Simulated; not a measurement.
# Mn2V2, HSE06: a self-consistent calculation at fixed positions

Program: an electronic-structure code (development build), plane waves with its own PAW datasets. The cell is strained, with displaced atoms. It was generated, and needn't be a real material.

## Input

Lengths are in Å, energies in eV and positions fractional. Keys for the starting density, mixing and convergence are left out.

```yaml
crystal:
  lattice:
    - [2.97526, -0.02282, -2.977932]
    - [-0.002766, 2.985933, 0.020053]
    - [3.00692, 0.017287, 3.009592]
  atoms:
    - { symbol: Mn, position: [0.044322, 0.981407, 0.981977], spin: 4.5 }
    - { symbol: Mn, position: [0.505549, 0.018196, 0.488798], spin: -4.5 }
    - { symbol: V, position: [0.014482, 0.46264, 0.482687], spin: 2.0 }
    - { symbol: V, position: [0.535504, 0.525603, 0.021537], spin: -2.0 }
kpoints:
  mp_grid: { grid: [4, 6, 4], shift: [0, 0, 0] }
magnetization:
  spin_polarized: true
scf:
  occupations: { method: fermi_dirac }
hamiltonian:
  pseudopotentials: { kind: paw }
  xc: hse06
basis:
  ecutwfc: 420
```

## Result

- Free energy: -13618.4602 eV per cell, -3404.6150 eV per atom (its zero depends on the PAW datasets)
- Energy extrapolated to zero smearing: -13618.4384 eV per cell
- Valence electrons: 56
- k-points at the start of the run: 52
- Spin: collinear
- Total spin moment of the cell: about -0.3 μB

Electrons near each atom are the smooth valence density's integral over a sphere (radii in Å: Mn 1.40, V 1.40). The spheres may overlap, only waves up to 11 Å⁻¹ are summed, and the values aren't ionic charges. The spin moments are the program's own, from other spheres that don't overlap.

| Atom | Electrons | Spin moment, μB |
|---|---|---|
| Mn 1 | 14.69 | -3.37 |
| Mn 2 | 14.72 | -3.33 |
| V 3 | 12.46 | 2.43 |
| V 4 | 12.46 | 2.44 |

Long-wave Fourier components of the smooth valence density, as its integral over the cell times exp(-iG·r), in electrons:

| h k l | d, Å | Re | Im |
|---|---|---|---|
| 0 0 1 | 4.254 | -0.08 | -1.99 |
| 1 0 0 | 4.209 | -0.26 | -1.62 |
| 1 0 -1 | 2.993 | 3.40 | -2.68 |
| 1 0 1 | 2.991 | 4.43 | 1.46 |
| 0 1 0 | 2.986 | 4.26 | -0.58 |
| 0 1 1 | 2.453 | -0.33 | 6.90 |
| 1 -1 0 | 2.448 | -0.30 | -2.33 |
| 0 1 -1 | 2.435 | 0.10 | 2.77 |
| 1 1 0 | 2.423 | -0.46 | -3.74 |
| 1 -1 -1 | 2.128 | 26.5 | -5.93 |
| 0 0 2 | 2.127 | 27.5 | 2.58 |
| 1 -1 1 | 2.115 | 27.3 | -3.52 |
| 1 1 1 | 2.111 | 26.9 | -2.50 |
| 2 0 0 | 2.105 | 25.9 | -8.40 |

This state isn't known to be the ground state.
